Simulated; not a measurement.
# K3NiTa2O9, PBEsol: a self-consistent calculation at fixed positions

Program: an electronic-structure code (development build), plane waves with its own PAW datasets. The cell is a known structure type with other elements put in, at an estimated volume. It was generated, and needn't be a real material.

## Input

Lengths are in Å, energies in eV and positions fractional. Keys for the starting density, mixing and convergence are left out.

```yaml
crystal:
  lattice:
    - [5.804859, 0.0, 0.0]
    - [-2.902425, 5.027157, 0.0]
    - [0.0, 0.0, 7.135932]
  atoms:
    - { symbol: K, position: [0.33333, 0.66667, 0.6635] }
    - { symbol: K, position: [0.66667, 0.33333, 0.3365] }
    - { symbol: K, position: [0.0, 0.0, 0.0] }
    - { symbol: Ni, position: [0.0, 0.0, 0.5] }
    - { symbol: Ta, position: [0.33333, 0.66667, 0.1774] }
    - { symbol: Ta, position: [0.66667, 0.33333, 0.8226] }
    - { symbol: O, position: [0.5, 0.0, 0.0] }
    - { symbol: O, position: [0.0, 0.5, 0.0] }
    - { symbol: O, position: [0.5, 0.5, 0.0] }
    - { symbol: O, position: [0.16954, 0.3391, 0.3257] }
    - { symbol: O, position: [0.6609, 0.83044, 0.3257] }
    - { symbol: O, position: [0.16956, 0.83046, 0.3257] }
    - { symbol: O, position: [0.3391, 0.16954, 0.6743] }
    - { symbol: O, position: [0.83044, 0.6609, 0.6743] }
    - { symbol: O, position: [0.83046, 0.16956, 0.6743] }
kpoints:
  mp_grid: { grid: [4, 4, 3], shift: [0.0, 0.0, 0.0] }
magnetization:
  spin_polarized: false
scf:
  occupations: { method: cold, width: 0.0181 }
  lower_state_search: "off"
hamiltonian:
  pseudopotentials: { kind: paw }
  xc: pbesol
basis:
  ecutwfc: 420
```

## Result

- Free energy: -35018.7427 eV per cell, -2334.5828 eV per atom (its zero depends on the PAW datasets)
- Energy extrapolated to zero smearing: -35018.7427 eV per cell
- Valence electrons: 125
- k-points at the start of the run: 9
- Spin: not polarised

Electrons near each atom are the smooth valence density's integral over a sphere (radii in Å: K 1.40, Ni 1.38, Ta 1.40, O 0.95). The spheres may overlap, only waves up to 11 Å⁻¹ are summed, and the values aren't ionic charges.

| Atom | Electrons |
|---|---|
| K 1 | 7.87 |
| K 2 | 7.87 |
| K 3 | 7.87 |
| Ni 4 | 17.32 |
| Ta 5 | 11.67 |
| Ta 6 | 11.67 |
| O 7 | 5.60 |
| O 8 | 5.60 |
| O 9 | 5.60 |
| O 10 | 5.58 |
| O 11 | 5.58 |
| O 12 | 5.58 |
| O 13 | 5.58 |
| O 14 | 5.58 |
| O 15 | 5.58 |

Long-wave Fourier components of the smooth valence density, as its integral over the cell times exp(-iG·r), in electrons:

| h k l | d, Å | Re | Im |
|---|---|---|---|
| 0 0 1 | 7.136 | -5.85 | 0.00 |
| 0 1 0 | 5.027 | 5.52 | 0.00 |
| 1 0 0 | 5.027 | 5.52 | 0.00 |
| 1 -1 0 | 5.027 | 5.52 | 0.00 |
| 0 1 1 | 4.110 | -4.24 | 0.00 |
| 0 1 -1 | 4.110 | -28.3 | 0.00 |
| 1 0 1 | 4.110 | -28.3 | 0.00 |
| 1 0 -1 | 4.110 | -4.24 | 0.00 |
| 1 -1 1 | 4.110 | -4.24 | 0.00 |
| 1 -1 -1 | 4.110 | -28.3 | 0.00 |
| 0 0 2 | 3.568 | 3.02 | 0.00 |
| 0 1 2 | 2.910 | 27.0 | 0.00 |
| 0 1 -2 | 2.910 | 8.02 | 0.00 |
| 1 0 2 | 2.910 | 8.02 | 0.00 |

This state isn't known to be the ground state.
